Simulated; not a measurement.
# KSnAg2Se4, LDA: a self-consistent calculation at fixed positions

Program: an electronic-structure code (development build), plane waves with its own PAW datasets. The cell is a known structure type with other elements put in, at an estimated volume. It was generated, and needn't be a real material.

## Input

Lengths are in Å, energies in eV and positions fractional. Keys for the starting density, mixing and convergence are left out.

```yaml
crystal:
  lattice:
    - [-3.677436, 4.188263, 3.536572]
    - [3.677436, -4.188263, 3.536572]
    - [3.677436, 4.188263, -3.536572]
  atoms:
    - { symbol: K, position: [0.0, 0.0, 0.0] }
    - { symbol: Sn, position: [0.5, 0.0, 0.5] }
    - { symbol: Ag, position: [0.2041, 0.5, 0.7041] }
    - { symbol: Ag, position: [0.7959, 0.5, 0.2959] }
    - { symbol: Se, position: [0.5335, 0.3959, 0.5262] }
    - { symbol: Se, position: [0.8697, 0.0073, 0.4738] }
    - { symbol: Se, position: [0.4665, 0.9927, 0.8624] }
    - { symbol: Se, position: [0.1303, 0.6041, 0.1376] }
kpoints:
  mp_grid: { grid: [4, 4, 3], shift: [0.5, 0.5, 0.5] }
magnetization:
  spin_polarized: false
scf:
  occupations: { method: cold, width: 0.0557 }
  lower_state_search: "off"
hamiltonian:
  pseudopotentials: { kind: paw }
  xc: lda
basis:
  ecutwfc: 420
```

## Result

- Free energy: -43827.7846 eV per cell, -5478.4731 eV per atom (its zero depends on the PAW datasets)
- Energy extrapolated to zero smearing: -43827.7833 eV per cell
- Valence electrons: 125
- k-points at the start of the run: 24
- Spin: not polarised

Electrons near each atom are the smooth valence density's integral over a sphere (radii in Å: K 1.40, Sn 1.40, Ag 1.40, Se 1.40). The spheres may overlap, only waves up to 11 Å⁻¹ are summed, and the values aren't ionic charges.

| Atom | Electrons |
|---|---|
| K 1 | 7.81 |
| Sn 2 | 12.51 |
| Ag 3 | 17.97 |
| Ag 4 | 17.97 |
| Se 5 | 15.04 |
| Se 6 | 15.04 |
| Se 7 | 15.04 |
| Se 8 | 15.04 |

Long-wave Fourier components of the smooth valence density, as its integral over the cell times exp(-iG·r), in electrons:

| h k l | d, Å | Re | Im |
|---|---|---|---|
| 0 0 1 | 5.527 | -23.1 | 0.00 |
| 1 -1 0 | 5.527 | -23.1 | 0.00 |
| 0 1 -1 | 5.404 | -3.02 | 0.00 |
| 1 0 0 | 5.404 | -3.02 | 0.00 |
| 0 1 0 | 5.098 | -8.61 | 0.00 |
| 1 0 -1 | 5.098 | -8.62 | 0.00 |
| 1 -1 1 | 4.188 | -35.4 | 0.00 |
| 1 -1 -1 | 3.677 | 6.50 | 0.00 |
| 1 1 -1 | 3.537 | 3.49 | 0.00 |
| 2 -1 0 | 3.236 | 33.7 | 35.1 |
| 0 1 -2 | 3.236 | 33.7 | -35.1 |
| 1 0 1 | 3.236 | 33.7 | -35.1 |
| 1 -2 1 | 3.236 | 33.7 | -35.1 |
| 0 1 1 | 3.040 | 9.04 | 23.6 |

This state isn't known to be the ground state.
